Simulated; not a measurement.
# Au4Br4, PBE: a self-consistent calculation at fixed positions

Program: an electronic-structure code (development build), plane waves with its own PAW datasets. The cell is strained, with displaced atoms. It was generated, and needn't be a real material.

## Input

Lengths are in Å, energies in eV and positions fractional. Keys for the starting density, mixing and convergence are left out.

```yaml
crystal:
  lattice:
    - [-3.465669, 3.456566, 4.643028]
    - [3.397683, -3.510724, 4.632655]
    - [3.553332, 3.598387, -4.683652]
  atoms:
    - { symbol: Au, position: [0.98735, 0.972536, 0.990748] }
    - { symbol: Au, position: [0.016334, 0.497823, 0.992602] }
    - { symbol: Au, position: [0.504203, 0.069769, 0.552248] }
    - { symbol: Au, position: [0.999122, 0.998026, 0.504757] }
    - { symbol: Br, position: [0.449736, 0.158552, 0.266887] }
    - { symbol: Br, position: [0.16034, 0.418226, 0.725419] }
    - { symbol: Br, position: [0.500959, 0.798396, 0.693912] }
    - { symbol: Br, position: [0.822427, 0.577347, 0.25673] }
kpoints:
  mp_grid: { grid: [3, 3, 4], shift: [0.5, 0.5, 0.0] }
magnetization:
  spin_polarized: false
scf:
  occupations: { method: fermi_dirac }
  lower_state_search: "off"
hamiltonian:
  pseudopotentials: { kind: paw }
  xc: pbe
basis:
  ecutwfc: 420
```

## Result

- Free energy: -63729.7424 eV per cell, -7966.2178 eV per atom (its zero depends on the PAW datasets)
- Energy extrapolated to zero smearing: -63729.7423 eV per cell
- Valence electrons: 104
- k-points at the start of the run: 19
- Spin: not polarised

Electrons near each atom are the smooth valence density's integral over a sphere (radii in Å: Au 1.40, Br 1.40). The spheres may overlap, only waves up to 11 Å⁻¹ are summed, and the values aren't ionic charges.

| Atom | Electrons |
|---|---|
| Au 1 | 17.62 |
| Au 2 | 17.82 |
| Au 3 | 18.00 |
| Au 4 | 17.94 |
| Br 5 | 6.34 |
| Br 6 | 6.32 |
| Br 7 | 6.07 |
| Br 8 | 6.18 |

Long-wave Fourier components of the smooth valence density, as its integral over the cell times exp(-iG·r), in electrons:

| h k l | d, Å | Re | Im |
|---|---|---|---|
| 0 1 -1 | 5.645 | -28.4 | 3.79 |
| 1 0 -1 | 5.600 | 26.0 | 2.34 |
| 1 0 0 | 5.584 | 27.2 | -1.18 |
| 0 1 0 | 5.523 | 25.9 | -3.59 |
| 0 0 1 | 5.013 | -2.45 | 6.84 |
| 1 -1 0 | 4.889 | -1.45 | -6.03 |
| 1 1 -1 | 4.637 | -0.81 | 1.20 |
| 1 -1 1 | 3.526 | -13.2 | 0.46 |
| 1 -1 -1 | 3.474 | 10.6 | 7.88 |
| 1 1 -2 | 3.436 | 11.4 | 2.71 |
| 1 1 0 | 3.373 | -8.34 | 8.76 |
| 2 0 -1 | 3.369 | -8.80 | -6.89 |
| 0 2 -1 | 3.361 | 12.6 | 10.2 |
| 0 1 -2 | 3.021 | 24.1 | 5.03 |

This state isn't known to be the ground state.
